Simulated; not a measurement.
# YPd2Sn, r2SCAN: a self-consistent calculation at fixed positions

Program: an electronic-structure code (development build), plane waves with its own PAW datasets. The cell is strained, with displaced atoms. It was generated, and needn't be a real material.

## Input

Lengths are in Å, energies in eV and positions fractional. Keys for the starting density, mixing and convergence are left out.

```yaml
crystal:
  lattice:
    - [0.035341, 3.338394, 3.370152]
    - [3.418616, 0.005566, 3.399927]
    - [3.371785, 3.321338, 0.052397]
  atoms:
    - { symbol: "Y", position: [0.492338, 0.500645, 0.45711] }
    - { symbol: Pd, position: [0.387358, 0.221693, 0.187564] }
    - { symbol: Pd, position: [0.734305, 0.781442, 0.746794] }
    - { symbol: Sn, position: [0.028441, 0.000408, 0.948156] }
kpoints:
  mp_grid: { grid: [5, 5, 5], shift: [0.0, 0.5, 0.5] }
magnetization:
  spin_polarized: false
scf:
  occupations: { method: fermi_dirac }
  lower_state_search: "off"
hamiltonian:
  pseudopotentials: { kind: paw }
  xc: r2scan
basis:
  ecutwfc: 500
```

## Result

- Free energy: -23872.8505 eV per cell, -5968.2126 eV per atom (its zero depends on the PAW datasets)
- Energy extrapolated to zero smearing: -23872.8270 eV per cell
- Valence electrons: 61
- k-points at the start of the run: 63
- Spin: not polarised

Electrons near each atom are the smooth valence density's integral over a sphere (radii in Å: Y 1.40, Pd 1.40, Sn 1.40). The spheres may overlap, only waves up to 11 Å⁻¹ are summed, and the values aren't ionic charges.

| Atom | Electrons |
|---|---|
| Y 1 | 9.04 |
| Pd 2 | 17.53 |
| Pd 3 | 17.45 |
| Sn 4 | 12.43 |

Long-wave Fourier components of the smooth valence density, as the integral over the cell of the density times exp(-iG·r), in electrons:

| h k l | d, Å | Re | Im |
|---|---|---|---|
| 1 1 1 | 3.909 | 6.27 | -1.26 |
| 0 1 0 | 3.900 | 8.30 | -0.04 |
| 1 0 0 | 3.855 | -8.90 | 2.68 |
| 0 0 1 | 3.829 | 7.82 | 2.40 |
| 0 1 1 | 3.377 | -9.00 | -0.20 |
| 1 1 0 | 3.358 | -7.74 | 7.98 |
| 1 0 1 | 3.327 | -9.42 | 7.42 |
| 1 2 1 | 2.411 | 28.7 | -1.60 |
| 1 -1 0 | 2.374 | 23.8 | -6.27 |
| 2 1 1 | 2.372 | 23.0 | -7.22 |
| 1 1 2 | 2.366 | 27.3 | 5.31 |
| 0 1 -1 | 2.355 | 27.6 | -7.01 |
| 1 0 -1 | 2.353 | 21.3 | -11.9 |
| 0 2 1 | 2.047 | -5.83 | -0.59 |

This state isn't known to be the ground state.
